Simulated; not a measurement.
# C2Rb2Au, r2SCAN: a self-consistent calculation at fixed positions

Program: an electronic-structure code (development build), plane waves with its own PAW datasets. The cell is a known structure type with other elements put in, then strained and with its atoms displaced. It was generated, and needn't be a real material.

## Input

Lengths are in Å, energies in eV and positions fractional. Keys for the starting density, mixing and convergence are left out.

```yaml
crystal:
  lattice:
    - [5.646764, -0.012414, -0.056285]
    - [-2.834132, 4.930969, -0.050576]
    - [-0.052279, -0.084427, 5.30092]
  atoms:
    - { symbol: C, position: [0.008261, 0.016678, 0.375431] }
    - { symbol: C, position: [0.001844, 0.004737, 0.630577] }
    - { symbol: Rb, position: [0.311939, 0.641548, 0.277581] }
    - { symbol: Rb, position: [0.657346, 0.342055, 0.733812] }
    - { symbol: Au, position: [0.98959, 0.997324, 0.990657] }
kpoints:
  mp_grid: { grid: [4, 4, 4], shift: [0.0, 0.0, 0.0] }
magnetization:
  spin_polarized: false
scf:
  occupations: { method: cold, width: 0.055 }
  lower_state_search: "off"
hamiltonian:
  pseudopotentials: { kind: paw }
  xc: r2scan
basis:
  ecutwfc: 500
```

## Result

- Free energy: -20221.9254 eV per cell, -4044.3851 eV per atom (its zero depends on the PAW datasets)
- Energy extrapolated to zero smearing: -20221.9252 eV per cell
- Valence electrons: 45
- k-points at the start of the run: 36
- Spin: not polarised

Electrons near each atom are the smooth valence density's integral over a sphere (radii in Å: C 1.06, Rb 1.40, Au 1.40). The spheres may overlap, only waves up to 11 Å⁻¹ are summed, and the values aren't ionic charges.

| Atom | Electrons |
|---|---|
| C 1 | 4.04 |
| C 2 | 4.16 |
| Rb 3 | 7.46 |
| Rb 4 | 7.46 |
| Au 5 | 18.20 |

Long-wave Fourier components of the smooth valence density, as its integral over the cell times exp(-iG·r), in electrons:

| h k l | d, Å | Re | Im |
|---|---|---|---|
| 0 0 1 | 5.298 | 9.57 | 1.09 |
| 0 1 0 | 4.923 | 15.0 | -0.57 |
| 1 -1 0 | 4.908 | 16.8 | 0.76 |
| 1 0 0 | 4.888 | 16.5 | 0.25 |
| 0 1 -1 | 3.665 | 2.37 | -1.02 |
| 1 0 -1 | 3.653 | 19.4 | 1.44 |
| 1 -1 -1 | 3.603 | 1.05 | -1.03 |
| 1 -1 1 | 3.598 | 19.3 | 1.46 |
| 0 1 1 | 3.550 | 18.2 | 1.49 |
| 1 0 1 | 3.534 | 1.13 | 1.36 |
| 1 -2 0 | 2.843 | 22.8 | 0.74 |
| 1 1 0 | 2.831 | 22.6 | 1.60 |
| 2 -1 0 | 2.823 | 22.6 | 2.33 |
| 0 0 2 | 2.649 | 3.43 | 1.73 |

This state isn't known to be the ground state.
